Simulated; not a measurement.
# Tb2Cr2O8, PBE: a self-consistent calculation at fixed positions

Program: an electronic-structure code (development build), plane waves with its own PAW datasets. The cell matches entry 1008092 of the Crystallography Open Database, at 1.044 times its volume per atom.

## Input

Lengths are in Å, energies in eV and positions fractional. Keys for the starting density, mixing and convergence are left out.

```yaml
crystal:
  lattice:
    - [-3.634544, 3.634544, 3.185678]
    - [3.634544, -3.634544, 3.185678]
    - [3.634544, 3.634544, -3.185678]
  atoms:
    - { symbol: Tb, position: [0.0, 0.0, 0.0] }
    - { symbol: Tb, position: [0.75, 0.25, 0.5] }
    - { symbol: Cr, position: [0.5, 0.5, 0.0] }
    - { symbol: Cr, position: [0.25, 0.75, 0.5] }
    - { symbol: O, position: [0.508, 0.327, 0.181] }
    - { symbol: O, position: [0.077, 0.396, 0.319] }
    - { symbol: O, position: [0.146, 0.327, 0.819] }
    - { symbol: O, position: [0.077, 0.758, 0.681] }
    - { symbol: O, position: [0.242, 0.923, 0.319] }
    - { symbol: O, position: [0.673, 0.492, 0.819] }
    - { symbol: O, position: [0.604, 0.923, 0.681] }
    - { symbol: O, position: [0.673, 0.854, 0.181] }
kpoints:
  mp_grid: { grid: [4, 4, 4], shift: [0.5, 0.5, 0.5] }
magnetization:
  spin_polarized: false
scf:
  occupations: { method: fermi_dirac }
  lower_state_search: "off"
hamiltonian:
  pseudopotentials: { kind: paw }
  xc: pbe
basis:
  ecutwfc: 420
```

## Result

- Free energy: -31182.9262 eV per cell, -2598.5772 eV per atom (its zero depends on the PAW datasets)
- Energy extrapolated to zero smearing: -31182.0714 eV per cell
- Valence electrons: 114
- k-points at the start of the run: 11
- Spin: not polarised

Electrons near each atom are the smooth valence density's integral over a sphere (radii in Å: Tb 1.40, Cr 1.40, O 0.95). The spheres may overlap, only waves up to 11 Å⁻¹ are summed, and the values aren't ionic charges.

| Atom | Electrons |
|---|---|
| Tb 1 | 16.83 |
| Tb 2 | 16.83 |
| Cr 3 | 15.84 |
| Cr 4 | 15.84 |
| O 5 | 5.68 |
| O 6 | 5.68 |
| O 7 | 5.68 |
| O 8 | 5.68 |
| O 9 | 5.68 |
| O 10 | 5.68 |
| O 11 | 5.68 |
| O 12 | 5.68 |

Long-wave Fourier components of the smooth valence density, as its integral over the cell times exp(-iG·r), in electrons:

| h k l | d, Å | Re | Im |
|---|---|---|---|
| 0 1 0 | 4.791 | 1.99 | -1.99 |
| 0 1 -1 | 4.791 | 1.99 | 1.99 |
| 1 0 0 | 4.791 | 1.99 | 1.99 |
| 1 0 -1 | 4.791 | 1.99 | -1.99 |
| 1 -1 -1 | 3.635 | 53.7 | 0.00 |
| 1 -1 1 | 3.635 | 53.7 | 0.00 |
| 0 1 1 | 2.896 | -4.96 | -4.96 |
| 0 1 -2 | 2.896 | -4.96 | 4.96 |
| 1 0 1 | 2.896 | -4.96 | 4.96 |
| 1 0 -2 | 2.896 | -4.96 | -4.96 |
| 1 -2 0 | 2.896 | -4.96 | 4.96 |
| 1 -2 1 | 2.896 | -4.96 | -4.96 |
| 2 -1 0 | 2.896 | -4.96 | 4.96 |
| 2 -1 -1 | 2.896 | -4.96 | -4.96 |

This state isn't known to be the ground state.
